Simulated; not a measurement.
# B2Ru2Er, PBE: a self-consistent calculation at fixed positions

Program: an electronic-structure code (development build), plane waves with its own PAW datasets. The cell is a known structure type with other elements put in, then strained and with its atoms displaced. It was generated, and needn't be a real material.

## Input

Lengths are in Å, energies in eV and positions fractional. Keys for the starting density, mixing and convergence are left out.

```yaml
crystal:
  lattice:
    - [-0.005424, 3.874303, -0.052197]
    - [3.619678, -0.005424, -0.091627]
    - [1.918794, 1.998053, -4.344827]
  atoms:
    - { symbol: B, position: [0.390209, 0.379748, 0.249837] }
    - { symbol: B, position: [0.595016, 0.610306, 0.772023] }
    - { symbol: Ru, position: [0.773074, 0.246445, 0.527664] }
    - { symbol: Ru, position: [0.273329, 0.739985, 0.512534] }
    - { symbol: Er, position: [0.028208, 0.007393, 0.963092] }
kpoints:
  mp_grid: { grid: [5, 6, 4], shift: [0.0, 0.5, 0.5] }
magnetization:
  spin_polarized: false
scf:
  occupations: { method: fermi_dirac }
  lower_state_search: "off"
hamiltonian:
  pseudopotentials: { kind: paw }
  xc: pbe
basis:
  ecutwfc: 420
```

## Result

- Free energy: -24155.9305 eV per cell, -4831.1861 eV per atom (its zero depends on the PAW datasets)
- Energy extrapolated to zero smearing: -24155.6614 eV per cell
- Valence electrons: 60
- k-points at the start of the run: 60
- Spin: not polarised

Electrons near each atom are the smooth valence density's integral over a sphere (radii in Å: B 1.15, Ru 1.40, Er 1.40). The spheres may overlap, only waves up to 11 Å⁻¹ are summed, and the values aren't ionic charges.

| Atom | Electrons |
|---|---|
| B 1 | 3.02 |
| B 2 | 3.19 |
| Ru 3 | 15.83 |
| Ru 4 | 15.85 |
| Er 5 | 20.42 |

Long-wave Fourier components of the smooth valence density, as its integral over the cell times exp(-iG·r), in electrons:

| h k l | d, Å | Re | Im |
|---|---|---|---|
| 0 0 1 | 4.268 | -7.13 | 7.16 |
| 1 0 1 | 3.565 | 12.8 | 1.21 |
| 1 0 0 | 3.490 | 12.9 | -2.94 |
| 0 1 1 | 3.393 | 14.5 | 2.87 |
| 0 1 0 | 3.270 | 12.6 | -0.80 |
| 1 -1 0 | 2.648 | -1.35 | 1.54 |
| 1 1 1 | 2.638 | -1.06 | 4.04 |
| 1 0 2 | 2.325 | 13.9 | 2.70 |
| 1 1 2 | 2.303 | 24.7 | -2.16 |
| 0 1 2 | 2.294 | 10.2 | 4.98 |
| 1 -1 -1 | 2.269 | 25.0 | -4.99 |
| 1 0 -1 | 2.262 | 12.2 | -4.51 |
| 1 -1 1 | 2.232 | 24.3 | -3.09 |
| 1 1 0 | 2.189 | 24.4 | -3.84 |

This state isn't known to be the ground state.
